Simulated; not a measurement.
# NiO2Ag2, HSE06: a self-consistent calculation at fixed positions

Program: an electronic-structure code (development build), plane waves with its own PAW datasets. The cell is strained, with displaced atoms. It was generated, and needn't be a real material.

## Input

Lengths are in Å, energies in eV and positions fractional. Keys for the starting density, mixing and convergence are left out.

```yaml
crystal:
  lattice:
    - [-0.016571, 2.815044, -0.039294]
    - [2.501937, -1.421873, 0.035465]
    - [-0.889816, 1.520561, -7.972051]
  atoms:
    - { symbol: Ni, position: [0.911964, 0.925525, 0.960913], spin: 2.0 }
    - { symbol: O, position: [0.349148, 0.696587, 0.876997] }
    - { symbol: O, position: [0.646202, 0.350182, 0.115212] }
    - { symbol: Ag, position: [0.764548, 0.280834, 0.655824] }
    - { symbol: Ag, position: [0.222414, 0.833841, 0.367924] }
kpoints:
  mp_grid: { grid: [7, 7, 3], shift: [0, 0, 0] }
magnetization:
  spin_polarized: true
scf:
  occupations: { method: fermi_dirac, width: 0.0117 }
hamiltonian:
  pseudopotentials: { kind: paw }
  xc: hse06
basis:
  ecutwfc: 420
```

## Result

- Free energy: -22154.4091 eV per cell, -4430.8818 eV per atom (its zero depends on the PAW datasets)
- Energy extrapolated to zero smearing: -22154.4090 eV per cell
- Valence electrons: 68
- k-points at the start of the run: 74
- Spin: collinear
- Total spin moment of the cell: about 1.1 μB

Electrons near each atom are the smooth valence density's integral over a sphere (radii in Å: Ni 1.38, O 0.95, Ag 1.40). The spheres may overlap, only waves up to 11 Å⁻¹ are summed, and the values aren't ionic charges. The spin moments are the program's own, from other spheres that don't overlap.

| Atom | Electrons | Spin moment, μB |
|---|---|---|
| Ni 1 | 19.70 | 0.90 |
| O 2 | 6.07 | 0.07 |
| O 3 | 5.62 | -0.05 |
| Ag 4 | 18.19 | 0.02 |
| Ag 5 | 18.07 | 0.01 |

Long-wave Fourier components of the smooth valence density, as the integral over the cell of the density times exp(-iG·r), in electrons:

| h k l | d, Å | Re | Im |
|---|---|---|---|
| 0 0 1 | 7.944 | 3.12 | 5.95 |
| 0 0 2 | 3.972 | 7.15 | 8.04 |
| 0 0 3 | 2.648 | 24.4 | 3.45 |
| 0 1 0 | 2.477 | 10.6 | 4.76 |
| 1 -1 1 | 2.457 | 11.7 | 5.11 |
| 0 1 -1 | 2.447 | -4.22 | 7.62 |
| 1 0 0 | 2.422 | 8.51 | 6.28 |
| 1 0 1 | 2.398 | -8.81 | 9.07 |
| 1 -1 0 | 2.398 | -9.68 | -7.24 |
| 1 -1 2 | 2.301 | 13.1 | 7.47 |
| 0 1 1 | 2.290 | 14.1 | 2.77 |
| 1 0 -1 | 2.243 | 17.5 | 5.08 |
| 0 1 -2 | 2.221 | 34.3 | -5.05 |
| 1 0 2 | 2.187 | 28.2 | 8.03 |

This state isn't known to be the ground state.
